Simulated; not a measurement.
# GeSrP2O8, a composed functional: a self-consistent calculation at fixed positions

Program: an electronic-structure code (development build), plane waves with its own PAW datasets. The cell is a slab in vacuum. It was generated, and needn't be a real material.

## Input

Lengths are in Å, energies in eV and positions fractional. Keys for the starting density, mixing and convergence are left out.

```yaml
crystal:
  lattice:
    - [4.620344, 0.0, 0.0]
    - [-2.150491, -9.003364, 0.0]
    - [0.0, 0.0, 19.97200069]
  atoms:
    - { symbol: Ge, position: [0.897043, 0.062714, 0.44991473] }
    - { symbol: Sr, position: [0.69711, 0.656317, 0.53938582] }
    - { symbol: P, position: [0.337872, 0.991633, 0.53778549] }
    - { symbol: P, position: [0.954484, 0.346701, 0.52812995] }
    - { symbol: O, position: [0.255794, 0.087238, 0.49426986] }
    - { symbol: O, position: [0.128395, 0.251585, 0.57440418] }
    - { symbol: O, position: [0.202868, 0.811675, 0.57146713] }
    - { symbol: O, position: [0.17018, 0.51286, 0.51058062] }
    - { symbol: O, position: [0.689414, 0.97253, 0.52335652] }
    - { symbol: O, position: [0.926471, 0.263294, 0.46573557] }
    - { symbol: O, position: [0.666065, 0.367393, 0.54951181] }
    - { symbol: O, position: [0.906978, 0.812778, 0.42559582] }
kpoints:
  mp_grid: { grid: [4, 2, 1], shift: [0.0, 0.5, 0.0] }
magnetization:
  spin_polarized: false
scf:
  occupations: { method: fermi_dirac }
  lower_state_search: "off"
hamiltonian:
  pseudopotentials: { kind: paw }
  xc: { exchange: r2scan, correlation: pbe }
efield:
  axis: 3
  dipole_correction: true
basis:
  ecutwfc: 500
```

## Result

- Free energy: -13918.0607 eV per cell, -1159.8384 eV per atom (its zero depends on the PAW datasets)
- Energy extrapolated to zero smearing: -13917.9272 eV per cell
- Valence electrons: 82
- k-points at the start of the run: 4
- Spin: not polarised

Electrons near each atom are the smooth valence density's integral over a sphere (radii in Å: Ge 1.40, Sr 1.40, P 1.39, O 0.95). The spheres may overlap, only waves up to 11 Å⁻¹ are summed, and the values aren't ionic charges.

| Atom | Electrons |
|---|---|
| Ge 1 | 13.55 |
| Sr 2 | 7.93 |
| P 3 | 7.57 |
| P 4 | 9.79 |
| O 5 | 6.15 |
| O 6 | 5.72 |
| O 7 | 5.59 |
| O 8 | 5.75 |
| O 9 | 5.80 |
| O 10 | 6.07 |
| O 11 | 5.96 |
| O 12 | 5.31 |

Long-wave Fourier components of the smooth valence density, as the integral over the cell of the density times exp(-iG·r), in electrons:

| h k l | d, Å | Re | Im |
|---|---|---|---|
| 0 0 1 | 19.972 | -77.4 | 4.26 |
| 0 0 2 | 9.986 | 64.8 | -7.62 |
| 0 1 0 | 9.003 | 13.7 | -7.81 |
| 0 1 1 | 8.208 | -12.7 | 2.68 |
| 0 1 -1 | 8.208 | -12.8 | 13.0 |
| 0 1 2 | 6.687 | 10.5 | 1.70 |
| 0 1 -2 | 6.687 | 9.73 | -17.4 |
| 0 0 3 | 6.657 | -46.9 | 9.44 |
| 0 1 3 | 5.353 | -8.08 | -4.91 |
| 0 1 -3 | 5.353 | -4.84 | 20.3 |
| 0 0 4 | 4.993 | 27.6 | -9.53 |
| 0 2 0 | 4.502 | 1.02 | -0.56 |
| 1 0 0 | 4.494 | 20.5 | 7.27 |
| 1 -1 0 | 4.456 | 6.54 | 9.51 |

This state isn't known to be the ground state.
